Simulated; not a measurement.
# Ge4Hf4Pt4, a composed functional: a self-consistent calculation at fixed positions

Program: an electronic-structure code (development build), plane waves with its own PAW datasets. The cell is a known structure type with other elements put in, at an estimated volume. It was generated, and needn't be a real material.

## Input

Lengths are in Å, energies in eV and positions fractional. Keys for the starting density, mixing and convergence are left out.

```yaml
crystal:
  lattice:
    - [6.70455, 0.0, 0.0]
    - [0.0, 3.975228, 0.0]
    - [0.0, 0.0, 7.68428]
  atoms:
    - { symbol: Ge, position: [0.7573, 0.25, 0.6223] }
    - { symbol: Ge, position: [0.7427, 0.75, 0.1223] }
    - { symbol: Ge, position: [0.2573, 0.25, 0.8777] }
    - { symbol: Ge, position: [0.2427, 0.75, 0.3777] }
    - { symbol: Hf, position: [0.0257, 0.25, 0.1779] }
    - { symbol: Hf, position: [0.4743, 0.75, 0.6779] }
    - { symbol: Hf, position: [0.5257, 0.25, 0.3221] }
    - { symbol: Hf, position: [0.9743, 0.75, 0.8221] }
    - { symbol: Pt, position: [0.1448, 0.25, 0.5631] }
    - { symbol: Pt, position: [0.3552, 0.75, 0.0631] }
    - { symbol: Pt, position: [0.6448, 0.25, 0.9369] }
    - { symbol: Pt, position: [0.8552, 0.75, 0.4369] }
kpoints:
  mp_grid: { grid: [3, 5, 3], shift: [0.5, 0.5, 0.0] }
magnetization:
  spin_polarized: false
scf:
  occupations: { method: fermi_dirac }
  lower_state_search: "off"
hamiltonian:
  pseudopotentials: { kind: paw }
  xc: { exchange: rpbe, correlation: lyp }
basis:
  ecutwfc: 420
```

## Result

- Free energy: -130189.0052 eV per cell, -10849.0838 eV per atom (its zero depends on the PAW datasets)
- Energy extrapolated to zero smearing: -130188.9729 eV per cell
- Valence electrons: 232
- k-points at the start of the run: 12
- Spin: not polarised

Electrons near each atom are the smooth valence density's integral over a sphere (radii in Å: Ge 1.40, Hf 1.40, Pt 1.40). The spheres may overlap, only waves up to 11 Å⁻¹ are summed, and the values aren't ionic charges.

| Atom | Electrons |
|---|---|
| Ge 1 | 13.49 |
| Ge 2 | 13.49 |
| Ge 3 | 13.49 |
| Ge 4 | 13.49 |
| Hf 5 | 23.92 |
| Hf 6 | 23.92 |
| Hf 7 | 23.92 |
| Hf 8 | 23.92 |
| Pt 9 | 17.24 |
| Pt 10 | 17.24 |
| Pt 11 | 17.24 |
| Pt 12 | 17.24 |

Long-wave Fourier components of the smooth valence density, as its integral over the cell times exp(-iG·r), in electrons:

| h k l | d, Å | Re | Im |
|---|---|---|---|
| 1 0 1 | 5.052 | 2.93 | 0.00 |
| 1 0 -1 | 5.052 | 2.93 | 0.00 |
| 0 0 2 | 3.842 | -10.8 | 0.00 |
| 0 1 1 | 3.531 | -20.2 | 0.00 |
| 0 1 -1 | 3.531 | 20.2 | 0.00 |
| 2 0 0 | 3.352 | 17.7 | 0.00 |
| 1 0 2 | 3.334 | 4.87 | 0.00 |
| 1 0 -2 | 3.334 | -4.87 | 0.00 |
| 1 1 1 | 3.124 | -0.63 | 0.00 |
| 1 1 -1 | 3.124 | -0.63 | 0.00 |
| 1 -1 1 | 3.124 | 0.63 | 0.00 |
| 1 -1 -1 | 3.124 | 0.63 | 0.00 |
| 2 0 1 | 3.073 | -5.90 | 0.00 |
| 2 0 -1 | 3.073 | 5.90 | 0.00 |

This state isn't known to be the ground state.
